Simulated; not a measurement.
# Os4Sm2, PBE: a self-consistent calculation at fixed positions

Program: an electronic-structure code (development build), plane waves with its own PAW datasets. The cell is a known structure type with other elements put in, then strained and with its atoms displaced. It was generated, and needn't be a real material.

## Input

Lengths are in Å, energies in eV and positions fractional. Keys for the starting density, mixing and convergence are left out.

```yaml
crystal:
  lattice:
    - [-0.019368, 3.702484, 3.717285]
    - [3.721973, -0.020486, 3.718403]
    - [3.725358, 3.706988, -0.023871]
  atoms:
    - { symbol: Os, position: [0.607002, 0.586831, 0.671435] }
    - { symbol: Os, position: [0.161242, 0.573521, 0.685995] }
    - { symbol: Os, position: [0.583198, 0.614297, 0.141468] }
    - { symbol: Os, position: [0.599517, 0.084559, 0.603115] }
    - { symbol: Sm, position: [0.086478, 0.963409, 0.960409] }
    - { symbol: Sm, position: [0.229039, 0.260482, 0.266779] }
kpoints:
  mp_grid: { grid: [4, 4, 4], shift: [0.5, 0.5, 0.0] }
magnetization:
  spin_polarized: false
scf:
  occupations: { method: fermi_dirac }
  lower_state_search: "off"
hamiltonian:
  pseudopotentials: { kind: paw }
  xc: pbe
basis:
  ecutwfc: 420
```

## Result

- Free energy: -62017.4050 eV per cell, -10336.2342 eV per atom (its zero depends on the PAW datasets)
- Energy extrapolated to zero smearing: -62016.8434 eV per cell
- Valence electrons: 96
- k-points at the start of the run: 32
- Spin: not polarised

Electrons near each atom are the smooth valence density's integral over a sphere (radii in Å: Os 1.40, Sm 1.40). The spheres may overlap, only waves up to 11 Å⁻¹ are summed, and the values aren't ionic charges.

| Atom | Electrons |
|---|---|
| Os 1 | 15.38 |
| Os 2 | 15.30 |
| Os 3 | 15.18 |
| Os 4 | 15.25 |
| Sm 5 | 14.25 |
| Sm 6 | 14.07 |

Long-wave Fourier components of the smooth valence density, as its integral over the cell times exp(-iG·r), in electrons:

| h k l | d, Å | Re | Im |
|---|---|---|---|
| 0 0 1 | 4.315 | -2.37 | 10.9 |
| 0 1 0 | 4.309 | -9.21 | 4.51 |
| 1 0 0 | 4.308 | -11.8 | -7.17 |
| 1 1 1 | 4.278 | 0.28 | -7.81 |
| 0 1 1 | 3.733 | -6.07 | 5.88 |
| 1 1 0 | 3.730 | 1.39 | -3.63 |
| 1 0 1 | 3.715 | 5.40 | -4.79 |
| 1 0 -1 | 2.647 | 12.4 | -4.34 |
| 0 1 -1 | 2.641 | 12.1 | 6.92 |
| 1 -1 0 | 2.639 | 13.6 | 1.67 |
| 1 2 1 | 2.631 | 17.2 | -5.01 |
| 1 1 2 | 2.628 | 11.4 | 1.22 |
| 2 1 1 | 2.623 | 11.7 | 7.68 |
| 1 1 -1 | 2.256 | 17.3 | -15.5 |

This state isn't known to be the ground state.
